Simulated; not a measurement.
# Br2Zn2O8H2, RPBE: a self-consistent calculation at fixed positions

Program: an electronic-structure code (development build), plane waves with its own PAW datasets. The cell is a known structure type with other elements put in, at an estimated volume. It was generated, and needn't be a real material.

## Input

Lengths are in Å, energies in eV and positions fractional. Keys for the starting density, mixing and convergence are left out.

```yaml
crystal:
  lattice:
    - [4.462179, 0.0, 0.0]
    - [2.23109, -5.361828, 0.0]
    - [0.002004, 0.0, -6.040405]
  atoms:
    - { symbol: Br, position: [0.77094, 0.38992, 0.6449] }
    - { symbol: Br, position: [0.16086, 0.61008, 0.1449] }
    - { symbol: Zn, position: [0.4641, 0.0024, 0.8962] }
    - { symbol: Zn, position: [0.4665, 0.9976, 0.3962] }
    - { symbol: O, position: [0.7014, 0.1132, 0.6455] }
    - { symbol: O, position: [0.8146, 0.8868, 0.1455] }
    - { symbol: O, position: [0.0416, 0.3128, 0.4301] }
    - { symbol: O, position: [0.3544, 0.6872, 0.9301] }
    - { symbol: O, position: [0.5753, 0.3174, 0.4285] }
    - { symbol: O, position: [0.8927, 0.6826, 0.9285] }
    - { symbol: O, position: [0.2081, 0.1758, 0.1468] }
    - { symbol: O, position: [0.3839, 0.8242, 0.6468] }
    - { symbol: H, position: [0.035, 0.33, 0.14] }
    - { symbol: H, position: [0.365, 0.67, 0.64] }
kpoints:
  mp_grid: { grid: [5, 4, 3], shift: [0.0, 0.5, 0.5] }
magnetization:
  spin_polarized: false
scf:
  occupations: { method: fermi_dirac, width: 0.0941 }
  lower_state_search: "off"
hamiltonian:
  pseudopotentials: { kind: paw }
  xc: rpbe
basis:
  ecutwfc: 420
```

## Result

- Free energy: -16782.6221 eV per cell, -1198.7587 eV per atom (its zero depends on the PAW datasets)
- Energy extrapolated to zero smearing: -16782.5013 eV per cell
- Valence electrons: 88
- k-points at the start of the run: 30
- Spin: not polarised

Electrons near each atom are the smooth valence density's integral over a sphere (radii in Å: Br 1.40, Zn 1.40, O 0.95, H 0.66). The spheres may overlap, only waves up to 11 Å⁻¹ are summed, and the values aren't ionic charges.

| Atom | Electrons |
|---|---|
| Br 1 | 7.82 |
| Br 2 | 7.82 |
| Zn 3 | 11.88 |
| Zn 4 | 11.88 |
| O 5 | 5.76 |
| O 6 | 5.76 |
| O 7 | 5.77 |
| O 8 | 5.77 |
| O 9 | 5.77 |
| O 10 | 5.77 |
| O 11 | 5.95 |
| O 12 | 5.95 |
| H 13 | 1.19 |
| H 14 | 1.19 |

Long-wave Fourier components of the smooth valence density, as its integral over the cell times exp(-iG·r), in electrons:

| h k l | d, Å | Re | Im |
|---|---|---|---|
| 0 1 0 | 5.362 | 16.9 | 0.00 |
| 1 0 0 | 4.120 | -16.6 | -3.07 |
| 1 1 0 | 4.120 | -16.6 | -3.07 |
| 0 1 1 | 4.010 | -6.99 | 17.4 |
| 0 1 -1 | 4.010 | 6.99 | 17.4 |
| 1 0 1 | 3.404 | 1.81 | -13.8 |
| 1 1 1 | 3.404 | -1.81 | 13.8 |
| 1 0 -1 | 3.403 | 11.6 | 1.95 |
| 1 1 -1 | 3.403 | -11.6 | -1.95 |
| 0 0 2 | 3.020 | 9.31 | 6.77 |
| 1 2 0 | 2.790 | -21.0 | 1.10 |
| 1 -1 0 | 2.790 | -21.0 | 1.10 |
| 0 2 0 | 2.681 | 1.37 | 0.00 |
| 0 1 2 | 2.631 | -1.60 | 3.88 |

This state isn't known to be the ground state.
